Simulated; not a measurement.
# Ru2Sb4, HSE06: a self-consistent calculation at fixed positions

Program: an electronic-structure code (development build), plane waves with its own PAW datasets. The cell is a known structure type with other elements put in, at an estimated volume. It was generated, and needn't be a real material.

## Input

Lengths are in Å, energies in eV and positions fractional. Keys for the starting density, mixing and convergence are left out.

```yaml
crystal:
  lattice:
    - [5.958266, 0.0, 0.0]
    - [0.0, 6.718841, 0.0]
    - [0.0, 0.0, 3.215282]
  atoms:
    - { symbol: Ru, position: [0.0, 0.0, 0.0] }
    - { symbol: Ru, position: [0.5, 0.5, 0.5] }
    - { symbol: Sb, position: [0.18045, 0.35889, 0.0] }
    - { symbol: Sb, position: [0.81955, 0.64111, 0.0] }
    - { symbol: Sb, position: [0.68045, 0.14111, 0.5] }
    - { symbol: Sb, position: [0.31955, 0.85889, 0.5] }
kpoints:
  mp_grid: { grid: [2, 2, 4], shift: [0, 0, 0] }
magnetization:
  spin_polarized: false
scf:
  occupations: { method: fermi_dirac }
hamiltonian:
  pseudopotentials: { kind: paw }
  xc: hse06
basis:
  ecutwfc: 420
```

## Result

The hybrid ran on the mesh above. Its free energy and density were then corrected to a 3×3×6 mesh, by adding the change that a PBE run showed between the two meshes.

- Free energy: -37718.1173 eV per cell, -6286.3529 eV per atom (its zero depends on the PAW datasets)
- Valence electrons: 92
- k-points at the start of the run: 12
- Spin: not polarised

Electrons near each atom are the smooth valence density's integral over a sphere (radii in Å: Ru 1.40, Sb 1.40). The spheres may overlap, only waves up to 11 Å⁻¹ are summed, and the values aren't ionic charges.

| Atom | Electrons |
|---|---|
| Ru 1 | 15.31 |
| Ru 2 | 15.31 |
| Sb 3 | 13.20 |
| Sb 4 | 13.20 |
| Sb 5 | 13.20 |
| Sb 6 | 13.20 |

Long-wave Fourier components of the smooth valence density, as its integral over the cell times exp(-iG·r), in electrons:

| h k l | d, Å | Re | Im |
|---|---|---|---|
| 1 1 0 | 4.458 | 13.0 | 0.00 |
| 1 -1 0 | 4.458 | 13.0 | 0.00 |
| 0 2 0 | 3.359 | 13.5 | 0.00 |
| 2 0 0 | 2.979 | -3.40 | 0.00 |
| 1 2 0 | 2.926 | 30.6 | 0.00 |
| 1 -2 0 | 2.926 | -30.6 | 0.00 |
| 0 1 1 | 2.900 | -3.02 | 0.00 |
| 0 1 -1 | 2.900 | -3.02 | 0.00 |
| 1 0 1 | 2.830 | 32.8 | 0.00 |
| 1 0 -1 | 2.830 | 32.8 | 0.00 |
| 2 1 0 | 2.723 | -19.3 | 0.00 |
| 2 -1 0 | 2.723 | 19.3 | 0.00 |
| 1 1 1 | 2.608 | -21.9 | 0.00 |
| 1 1 -1 | 2.608 | -21.9 | 0.00 |

This state isn't known to be the ground state.
